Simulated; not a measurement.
# AgBiSe2, PBEsol with spin-orbit coupling: a self-consistent calculation at fixed positions

Program: an electronic-structure code (development build), plane waves with its own PAW datasets. The cell is a known structure type with other elements put in, at an estimated volume, with no exact symmetry. It was generated, and needn't be a real material.

## Input

Lengths are in Å, energies in eV and positions fractional. Keys for the starting density, mixing and convergence are left out.

```yaml
crystal:
  lattice:
    - [1.24471031, -4.00876914, 5.718e-05]
    - [6.42e-05, 2.1977027, -3.57628177]
    - [5.83258767, 4.00877817, -0.00017956]
  atoms:
    - { symbol: Ag, position: [0.986972, 0.984472, 0.980348] }
    - { symbol: Bi, position: [0.522927, 0.465241, 0.485342] }
    - { symbol: Se, position: [0.186208, 0.678209, 0.781362] }
    - { symbol: Se, position: [0.737366, 0.190297, 0.231692] }
kpoints:
  mp_grid: { grid: [5, 5, 3], shift: [0.0, 0.0, 0.5] }
magnetization:
  noncollinear: true
  spin_orbit: true
scf:
  occupations: { method: fermi_dirac }
hamiltonian:
  pseudopotentials: { kind: paw_fr }
  xc: pbesol
basis:
  ecutwfc: 420
```

## Result

- Free energy: -30656.7979 eV per cell, -7664.1995 eV per atom (its zero depends on the PAW datasets)
- Energy extrapolated to zero smearing: -30656.7853 eV per cell
- Valence electrons: 66
- k-points at the start of the run: 38
- Spin: spinor wavefunctions, with every site's spin moment under 0.01 μB

Electrons near each atom are the smooth valence density's integral over a sphere (radii in Å: Ag 1.40, Bi 1.40, Se 1.40). The spheres may overlap, only waves up to 11 Å⁻¹ are summed, and the values aren't ionic charges.

| Atom | Electrons |
|---|---|
| Ag 1 | 17.96 |
| Bi 2 | 12.70 |
| Se 3 | 14.95 |
| Se 4 | 14.91 |

Long-wave Fourier components of the smooth valence density, as the integral over the cell of the density times exp(-iG·r), in electrons:

| h k l | d, Å | Re | Im |
|---|---|---|---|
| 0 0 1 | 6.649 | 8.98 | 0.80 |
| 1 -1 -1 | 3.576 | -0.93 | 2.95 |
| 1 0 0 | 3.576 | 8.63 | 3.35 |
| 0 1 0 | 3.576 | 4.16 | -1.02 |
| 0 1 1 | 3.415 | 0.14 | -2.75 |
| 1 -1 0 | 3.415 | -0.90 | 0.64 |
| 1 0 -1 | 3.415 | 0.94 | -8.85 |
| 0 0 2 | 3.325 | -0.34 | 6.72 |
| 1 -1 -2 | 2.938 | 38.0 | -9.00 |
| 1 0 1 | 2.938 | 40.8 | 6.38 |
| 0 1 -1 | 2.938 | 38.9 | 9.86 |
| 0 1 2 | 2.687 | -0.59 | -0.59 |
| 1 0 -2 | 2.687 | -3.79 | -2.59 |
| 1 -1 1 | 2.687 | 4.21 | 3.23 |

This state isn't known to be the ground state.
